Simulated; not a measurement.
# F12K2Ta2, a composed functional: a self-consistent calculation at fixed positions

Program: an electronic-structure code (development build), plane waves with its own PAW datasets. The cell is a known structure type with other elements put in, at an estimated volume. It was generated, and needn't be a real material.

## Input

Lengths are in Å, energies in eV and positions fractional. Keys for the starting density, mixing and convergence are left out.

```yaml
crystal:
  lattice:
    - [5.250216, 0.0, 0.0]
    - [0.0, 5.250216, 0.0]
    - [0.0, 0.0, 10.18623]
  atoms:
    - { symbol: F, position: [0.28, 0.13, 0.11] }
    - { symbol: F, position: [0.13, 0.72, 0.89] }
    - { symbol: F, position: [0.72, 0.87, 0.11] }
    - { symbol: F, position: [0.87, 0.28, 0.89] }
    - { symbol: F, position: [0.72, 0.13, 0.61] }
    - { symbol: F, position: [0.87, 0.72, 0.39] }
    - { symbol: F, position: [0.28, 0.87, 0.61] }
    - { symbol: F, position: [0.13, 0.28, 0.39] }
    - { symbol: F, position: [0.29, 0.71, 0.25] }
    - { symbol: F, position: [0.71, 0.71, 0.75] }
    - { symbol: F, position: [0.71, 0.29, 0.25] }
    - { symbol: F, position: [0.29, 0.29, 0.75] }
    - { symbol: K, position: [0.5, 0.5, 0.0] }
    - { symbol: K, position: [0.5, 0.5, 0.5] }
    - { symbol: Ta, position: [0.0, 0.0, 0.25] }
    - { symbol: Ta, position: [0.0, 0.0, 0.75] }
kpoints:
  mp_grid: { grid: [4, 4, 2], shift: [0.5, 0.5, 0.0] }
magnetization:
  spin_polarized: false
scf:
  occupations: { method: fermi_dirac, width: 0.0339 }
  lower_state_search: "off"
hamiltonian:
  pseudopotentials: { kind: paw }
  xc: { exchange: { rpbe: 0.45, b88: 0.55 }, correlation: vwn5 }
basis:
  ecutwfc: 420
```

## Result

- Free energy: -33061.0671 eV per cell, -2066.3167 eV per atom (its zero depends on the PAW datasets)
- Energy extrapolated to zero smearing: -33061.0671 eV per cell
- Valence electrons: 128
- k-points at the start of the run: 6
- Spin: not polarised

Electrons near each atom are the smooth valence density's integral over a sphere (radii in Å: F 0.96, K 1.40, Ta 1.40). The spheres may overlap, only waves up to 11 Å⁻¹ are summed, and the values aren't ionic charges.

| Atom | Electrons |
|---|---|
| F 1 | 6.65 |
| F 2 | 6.65 |
| F 3 | 6.65 |
| F 4 | 6.65 |
| F 5 | 6.65 |
| F 6 | 6.65 |
| F 7 | 6.65 |
| F 8 | 6.65 |
| F 9 | 6.65 |
| F 10 | 6.65 |
| F 11 | 6.65 |
| F 12 | 6.65 |
| K 13 | 7.86 |
| K 14 | 7.86 |
| Ta 15 | 10.53 |
| Ta 16 | 10.53 |

Long-wave Fourier components of the smooth valence density, as its integral over the cell times exp(-iG·r), in electrons:

| h k l | d, Å | Re | Im |
|---|---|---|---|
| 0 1 0 | 5.250 | 11.2 | 0.00 |
| 1 0 0 | 5.250 | 11.2 | 0.00 |
| 0 0 2 | 5.093 | -21.0 | 0.00 |
| 1 1 0 | 3.712 | 22.4 | 0.00 |
| 1 -1 0 | 3.712 | 22.4 | 0.00 |
| 0 1 2 | 3.656 | -18.6 | -20.6 |
| 0 1 -2 | 3.656 | -18.6 | 20.6 |
| 1 0 2 | 3.656 | -18.6 | 20.6 |
| 1 0 -2 | 3.656 | -18.6 | -20.6 |
| 1 1 1 | 3.488 | 0.00 | -0.64 |
| 1 1 -1 | 3.488 | 0.00 | 0.64 |
| 1 -1 1 | 3.488 | 0.00 | 0.64 |
| 1 -1 -1 | 3.488 | 0.00 | -0.64 |
| 1 1 2 | 3.000 | -4.68 | 0.00 |

This state isn't known to be the ground state.
